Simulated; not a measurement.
# Hg2Bi4O8Be, revPBE: a self-consistent calculation at fixed positions

Program: an electronic-structure code (development build), plane waves with its own PAW datasets. The cell is a crystal's, with a point defect. It was generated, and needn't be a real material.

## Input

Lengths are in Å, energies in eV and positions fractional. Keys for the starting density, mixing and convergence are left out.

```yaml
crystal:
  lattice:
    - [-0.004688, -0.029335, 6.104447]
    - [4.613731, -4.719379, 3.070209]
    - [4.527618, 4.628578, -3.077051]
  atoms:
    - { symbol: Hg, position: [0.176373, 0.998981, 0.998926] }
    - { symbol: Hg, position: [0.668107, 0.999074, 0.993384] }
    - { symbol: Bi, position: [0.321484, 0.84229, 0.497988] }
    - { symbol: Bi, position: [0.164633, 0.504382, 0.834066] }
    - { symbol: Bi, position: [0.678787, 0.158771, 0.500614] }
    - { symbol: Bi, position: [0.817934, 0.506848, 0.156426] }
    - { symbol: O, position: [0.853867, 0.896818, 0.305308] }
    - { symbol: O, position: [0.734981, 0.704655, 0.886277] }
    - { symbol: O, position: [0.455427, 0.109286, 0.695687] }
    - { symbol: O, position: [0.547569, 0.30752, 0.104978] }
    - { symbol: O, position: [0.252053, 0.109297, 0.307172] }
    - { symbol: O, position: [0.362611, 0.692894, 0.097588] }
    - { symbol: O, position: [0.065357, 0.893967, 0.697083] }
    - { symbol: O, position: [0.961202, 0.310574, 0.895707] }
    - { symbol: Be, position: [0.709139, 0.497554, 0.482583] }
kpoints:
  mp_grid: { grid: [4, 3, 3], shift: [0.5, 0.0, 0.0] }
magnetization:
  spin_polarized: false
scf:
  occupations: { method: fermi_dirac }
  lower_state_search: "off"
hamiltonian:
  pseudopotentials: { kind: paw }
  xc: revpbe
basis:
  ecutwfc: 420
```

## Result

- Free energy: -81906.5619 eV per cell, -5460.4375 eV per atom (its zero depends on the PAW datasets)
- Energy extrapolated to zero smearing: -81906.4934 eV per cell
- Valence electrons: 150
- k-points at the start of the run: 18
- Spin: not polarised

Electrons near each atom are the smooth valence density's integral over a sphere (radii in Å: Hg 1.40, Bi 1.40, O 0.95, Be 1.31). The spheres may overlap, only waves up to 11 Å⁻¹ are summed, and the values aren't ionic charges.

| Atom | Electrons |
|---|---|
| Hg 1 | 18.84 |
| Hg 2 | 18.87 |
| Bi 3 | 12.59 |
| Bi 4 | 12.56 |
| Bi 5 | 12.60 |
| Bi 6 | 12.57 |
| O 7 | 5.56 |
| O 8 | 5.56 |
| O 9 | 5.55 |
| O 10 | 5.53 |
| O 11 | 5.53 |
| O 12 | 5.57 |
| O 13 | 5.58 |
| O 14 | 5.54 |
| Be 15 | 1.53 |

Long-wave Fourier components of the smooth valence density, as its integral over the cell times exp(-iG·r), in electrons:

| h k l | d, Å | Re | Im |
|---|---|---|---|
| 0 1 0 | 6.590 | 32.8 | 0.93 |
| 0 0 1 | 6.461 | 32.4 | 1.48 |
| 1 1 -1 | 5.128 | -1.16 | 0.91 |
| 1 0 0 | 5.084 | -1.35 | 0.86 |
| 1 0 -1 | 5.080 | -2.48 | -1.97 |
| 1 1 0 | 5.072 | 0.08 | -2.15 |
| 0 1 -1 | 4.659 | -1.37 | 0.37 |
| 0 1 1 | 4.570 | -1.99 | 1.39 |
| 1 2 -1 | 3.464 | -19.8 | -10.0 |
| 1 -1 0 | 3.439 | -19.1 | -10.2 |
| 1 1 -2 | 3.428 | 20.6 | 8.43 |
| 1 2 0 | 3.428 | 19.7 | 10.6 |
| 1 -1 -1 | 3.419 | 20.4 | 12.0 |
| 1 0 1 | 3.399 | 17.5 | 8.66 |

This state isn't known to be the ground state.
